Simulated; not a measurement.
# TmCl2, r2SCAN +U with spin-orbit coupling: a self-consistent calculation at fixed positions

Program: an electronic-structure code (development build), plane waves with its own PAW datasets. The cell is a known structure type with other elements put in, at an estimated volume, with no exact symmetry. It was generated, and needn't be a real material.

## Input

Lengths are in Å, energies in eV and positions fractional. Keys for the starting density, mixing and convergence are left out.

```yaml
crystal:
  lattice:
    - [0.0, 3.30723034, 3.30723034]
    - [3.30723034, 0.0, 3.30723034]
    - [3.30723034, 3.30723034, 0.0]
  atoms:
    - { symbol: Tm, position: [0.989780015, 0.002499126, 0.986411891] }
    - { symbol: Cl, position: [0.230200093, 0.253009221, 0.249556113] }
    - { symbol: Cl, position: [0.737646887, 0.751518131, 0.755242678] }
kpoints:
  mp_grid: { grid: [5, 5, 5], shift: [0.0, 0.0, 0.0] }
magnetization:
  noncollinear: true
  spin_orbit: true
scf:
  occupations: { method: fermi_dirac }
hamiltonian:
  pseudopotentials: { kind: paw_fr }
  xc: r2scan
  hubbard:
    projectors: all-electron-ortho-atomic
    sites: [{ species: Tm, l: f, u: 4.88, j: 0.33 }]
basis:
  ecutwfc: 500
```

## Result

- Free energy: -15072.0314 eV per cell, -5024.0105 eV per atom (its zero depends on the PAW datasets)
- Energy extrapolated to zero smearing: -15071.9608 eV per cell
- Valence electrons: 37
- k-points at the start of the run: 63
- Spin: spinor wavefunctions, with every site's spin moment under 0.01 μB

Electrons near each atom are the smooth valence density's integral over a sphere (radii in Å: Tm 1.40, Cl 1.28). The spheres may overlap, only waves up to 11 Å⁻¹ are summed, and the values aren't ionic charges.

| Atom | Electrons |
|---|---|
| Tm 1 | 20.88 |
| Cl 2 | 6.31 |
| Cl 3 | 6.31 |

Eigenvalues of the Hubbard occupation matrices (spin and orbital together):

- Tm 1 4f: 0.49 0.49 1.00 1.00 1.00 1.00 1.00 1.00 1.00 1.00 1.00 1.00 1.00 1.00

Long-wave Fourier components of the smooth valence density, as its integral over the cell times exp(-iG·r), in electrons:

| h k l | d, Å | Re | Im |
|---|---|---|---|
| 0 0 1 | 3.819 | 17.9 | 1.52 |
| 0 1 0 | 3.819 | 17.8 | -0.28 |
| 1 0 0 | 3.819 | 18.0 | 1.17 |
| 1 1 1 | 3.819 | 17.3 | 2.35 |
| 0 1 1 | 3.307 | 8.63 | 1.41 |
| 1 0 1 | 3.307 | 8.51 | 1.81 |
| 1 1 0 | 3.307 | 8.68 | 0.11 |
| 1 2 1 | 2.339 | 17.9 | 1.85 |
| 2 1 1 | 2.339 | 17.6 | 3.43 |
| 0 1 -1 | 2.339 | 17.9 | -1.36 |
| 1 0 -1 | 2.339 | 18.0 | 0.23 |
| 1 1 2 | 2.339 | 17.6 | 3.20 |
| 1 -1 0 | 2.339 | 17.9 | 1.59 |
| 1 1 -1 | 1.994 | 11.8 | -0.43 |

A later search on this cell and these settings reached a state 528 meV per atom lower, so the state above isn't the ground state. An open f shell has many self-consistent states, and a run often ends in a higher one.
